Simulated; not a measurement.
# Si2ThOs2, PBE: a self-consistent calculation at fixed positions

Program: an electronic-structure code (development build), plane waves with its own PAW datasets. The cell is strained, with displaced atoms. It was generated, and needn't be a real material.

## Input

Lengths are in Å, energies in eV and positions fractional. Keys for the starting density, mixing and convergence are left out.

```yaml
crystal:
  lattice:
    - [0.037733, 4.169834, 0.024038]
    - [4.254219, 0.037733, 0.100233]
    - [2.02863, 2.075641, -4.826302]
  atoms:
    - { symbol: Si, position: [0.391245, 0.364929, 0.252446] }
    - { symbol: Si, position: [0.637169, 0.607191, 0.744458] }
    - { symbol: Th, position: [0.983012, 0.995009, 0.005758] }
    - { symbol: Os, position: [0.755466, 0.248512, 0.489795] }
    - { symbol: Os, position: [0.251888, 0.755436, 0.495735] }
kpoints:
  mp_grid: { grid: [5, 5, 4], shift: [0.0, 0.0, 0.0] }
magnetization:
  spin_polarized: false
scf:
  occupations: { method: fermi_dirac }
  lower_state_search: "off"
hamiltonian:
  pseudopotentials: { kind: paw }
  xc: pbe
basis:
  ecutwfc: 420
```

## Result

- Free energy: -37277.9534 eV per cell, -7455.5907 eV per atom (its zero depends on the PAW datasets)
- Energy extrapolated to zero smearing: -37277.9121 eV per cell
- Valence electrons: 52
- k-points at the start of the run: 51
- Spin: not polarised

Electrons near each atom are the smooth valence density's integral over a sphere (radii in Å: Si 1.40, Th 1.40, Os 1.40). The spheres may overlap, only waves up to 11 Å⁻¹ are summed, and the values aren't ionic charges.

| Atom | Electrons |
|---|---|
| Si 1 | 4.13 |
| Si 2 | 4.02 |
| Th 3 | 8.57 |
| Os 4 | 15.14 |
| Os 5 | 15.12 |

Long-wave Fourier components of the smooth valence density, as its integral over the cell times exp(-iG·r), in electrons:

| h k l | d, Å | Re | Im |
|---|---|---|---|
| 0 0 1 | 4.884 | -18.2 | -1.46 |
| 0 1 0 | 3.967 | 3.72 | -0.07 |
| 1 0 0 | 3.850 | 3.37 | 0.87 |
| 0 1 1 | 3.831 | 2.40 | -0.31 |
| 1 0 1 | 3.820 | 3.42 | 0.62 |
| 1 1 1 | 3.003 | -12.3 | 0.23 |
| 1 -1 0 | 2.950 | -12.2 | 0.06 |
| 0 1 -1 | 2.646 | 3.82 | 0.28 |
| 1 1 0 | 2.606 | 18.2 | -0.17 |
| 1 0 -1 | 2.580 | 3.07 | 0.31 |
| 1 -1 1 | 2.554 | 17.5 | 0.65 |
| 1 0 2 | 2.553 | 3.08 | -0.01 |
| 0 1 2 | 2.527 | 4.25 | 0.06 |
| 1 1 2 | 2.512 | 17.0 | 0.97 |

This state isn't known to be the ground state.
